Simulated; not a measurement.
# Cd6RhTe2, a composed functional: a self-consistent calculation at fixed positions

Program: an electronic-structure code (development build), plane waves with its own PAW datasets. The cell is a known structure type with other elements put in, at an estimated volume. It was generated, and needn't be a real material.

## Input

Lengths are in Å, energies in eV and positions fractional. Keys for the starting density, mixing and convergence are left out.

```yaml
crystal:
  lattice:
    - [3.960155, 6.859186, 0.0]
    - [-3.960155, 6.859186, 0.0]
    - [0.0, 0.0, 3.938502]
  atoms:
    - { symbol: Cd, position: [0.242, 0.758, 0.0] }
    - { symbol: Cd, position: [0.758, 0.0, 0.0] }
    - { symbol: Cd, position: [0.0, 0.242, 0.0] }
    - { symbol: Cd, position: [0.6068, 0.3932, 0.5] }
    - { symbol: Cd, position: [0.3932, 0.0, 0.5] }
    - { symbol: Cd, position: [0.0, 0.6068, 0.5] }
    - { symbol: Rh, position: [0.0, 0.0, 0.5] }
    - { symbol: Te, position: [0.3333, 0.3334, 0.0] }
    - { symbol: Te, position: [0.6667, 0.6666, 0.0] }
kpoints:
  mp_grid: { grid: [2, 2, 3], shift: [0, 0, 0] }
magnetization:
  spin_polarized: false
scf:
  occupations: { method: fermi_dirac, width: 0.1176 }
hamiltonian:
  pseudopotentials: { kind: paw }
  xc: { preset: r2scan0, exx: 0.26 }
basis:
  ecutwfc: 500
```

## Result

The hybrid ran on the mesh above. Its free energy and density were then corrected to a 3×3×5 mesh, by adding the change that an r2SCAN run showed between the two meshes.

- Free energy: -70011.6599 eV per cell, -7779.0733 eV per atom (its zero depends on the PAW datasets)
- Valence electrons: 169
- k-points at the start of the run: 6
- Spin: not polarised

Electrons near each atom are the smooth valence density's integral over a sphere (radii in Å: Cd 1.40, Rh 1.40, Te 1.40). The spheres may overlap, only waves up to 11 Å⁻¹ are summed, and the values aren't ionic charges.

| Atom | Electrons |
|---|---|
| Cd 1 | 18.70 |
| Cd 2 | 18.70 |
| Cd 3 | 18.70 |
| Cd 4 | 18.60 |
| Cd 5 | 18.60 |
| Cd 6 | 18.60 |
| Rh 7 | 16.21 |
| Te 8 | 14.18 |
| Te 9 | 14.18 |

Long-wave Fourier components of the smooth valence density, as its integral over the cell times exp(-iG·r), in electrons:

| h k l | d, Å | Re | Im |
|---|---|---|---|
| 0 1 0 | 6.859 | 11.2 | 0.00 |
| 1 1 0 | 6.859 | 11.2 | 0.00 |
| 1 0 0 | 6.859 | 11.2 | 0.00 |
| 1 2 0 | 3.960 | 1.18 | -5.07 |
| 1 -1 0 | 3.960 | 1.18 | -5.07 |
| 2 1 0 | 3.960 | 1.18 | 5.07 |
| 0 0 1 | 3.938 | 9.80 | 0.00 |
| 0 2 0 | 3.430 | 7.99 | 0.00 |
| 2 2 0 | 3.430 | 7.98 | 0.00 |
| 2 0 0 | 3.430 | 7.98 | 0.00 |
| 0 1 1 | 3.416 | 1.91 | 0.00 |
| 0 1 -1 | 3.416 | 1.91 | 0.00 |
| 1 0 1 | 3.416 | 1.92 | 0.00 |
| 1 0 -1 | 3.416 | 1.92 | 0.00 |

This state isn't known to be the ground state.
